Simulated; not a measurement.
# Zn2Tb2, PBE +U: a self-consistent calculation at fixed positions

Program: an electronic-structure code (development build), plane waves with its own PAW datasets. The cell matches entry 1539648 of the Crystallography Open Database, at 1.001 times its volume per atom.

## Input

Lengths are in Å, energies in eV and positions fractional. Keys for the starting density, mixing and convergence are left out.

```yaml
crystal:
  lattice:
    - [3.56746993, 0.0, 3.56746993]
    - [0.0, 3.56746993, 0.0]
    - [3.56746993, 0.0, -3.56746993]
  atoms:
    - { symbol: Zn, position: [0.0, 0.5, 0.5] }
    - { symbol: Zn, position: [0.5, 0.5, 0.0] }
    - { symbol: Tb, position: [0.0, 0.0, 0.0] }
    - { symbol: Tb, position: [0.5, 0.0, 0.5] }
kpoints:
  mp_grid: { grid: [4, 5, 4], shift: [0.5, 0.5, 0.5] }
magnetization:
  spin_polarized: true
scf:
  occupations: { method: fermi_dirac }
hamiltonian:
  pseudopotentials: { kind: paw }
  xc: pbe
  hubbard:
    projectors: all-electron-ortho-atomic
    sites: [{ species: Tb, l: f, u_eff: 2.49 }]
basis:
  ecutwfc: 420
```

## Result

- Free energy: -26526.4441 eV per cell, -6631.6110 eV per atom (its zero depends on the PAW datasets)
- Energy extrapolated to zero smearing: -26526.3830 eV per cell
- Valence electrons: 62
- k-points at the start of the run: 40 (the crystal's symmetry wasn't imposed)
- Spin: collinear
- Total spin moment of the cell: about 13.0 μB

Electrons near each atom are the smooth valence density's integral over a sphere (radii in Å: Zn 1.40, Tb 1.40). The spheres may overlap, only waves up to 11 Å⁻¹ are summed, and the values aren't ionic charges. The spin moments are the program's own, from other spheres that don't overlap.

| Atom | Electrons | Spin moment, μB |
|---|---|---|
| Zn 1 | 11.26 | 0.03 |
| Zn 2 | 11.26 | 0.03 |
| Tb 3 | 16.79 | 6.20 |
| Tb 4 | 16.79 | 6.20 |

Long-wave Fourier components of the smooth valence density, as its integral over the cell times exp(-iG·r), in electrons:

| h k l | d, Å | Re | Im |
|---|---|---|---|
| 0 1 0 | 3.567 | 7.42 | 0.00 |
| 1 0 1 | 3.567 | 7.39 | 0.00 |
| 1 0 -1 | 3.567 | 7.39 | 0.00 |
| 0 0 2 | 2.523 | 34.8 | 0.00 |
| 1 1 1 | 2.523 | 34.8 | 0.00 |
| 1 1 -1 | 2.523 | 34.8 | 0.00 |
| 1 -1 1 | 2.523 | 34.8 | 0.00 |
| 1 -1 -1 | 2.523 | 34.8 | 0.00 |
| 2 0 0 | 2.523 | 34.8 | 0.00 |
| 0 1 2 | 2.060 | 2.99 | 0.00 |
| 0 1 -2 | 2.060 | 2.99 | 0.00 |
| 2 1 0 | 2.060 | 2.99 | 0.00 |
| 2 -1 0 | 2.060 | 2.99 | 0.00 |
| 0 2 0 | 1.784 | 24.3 | 0.00 |

This state isn't known to be the ground state. An open f shell has many self-consistent states, and a run often ends in a higher one.
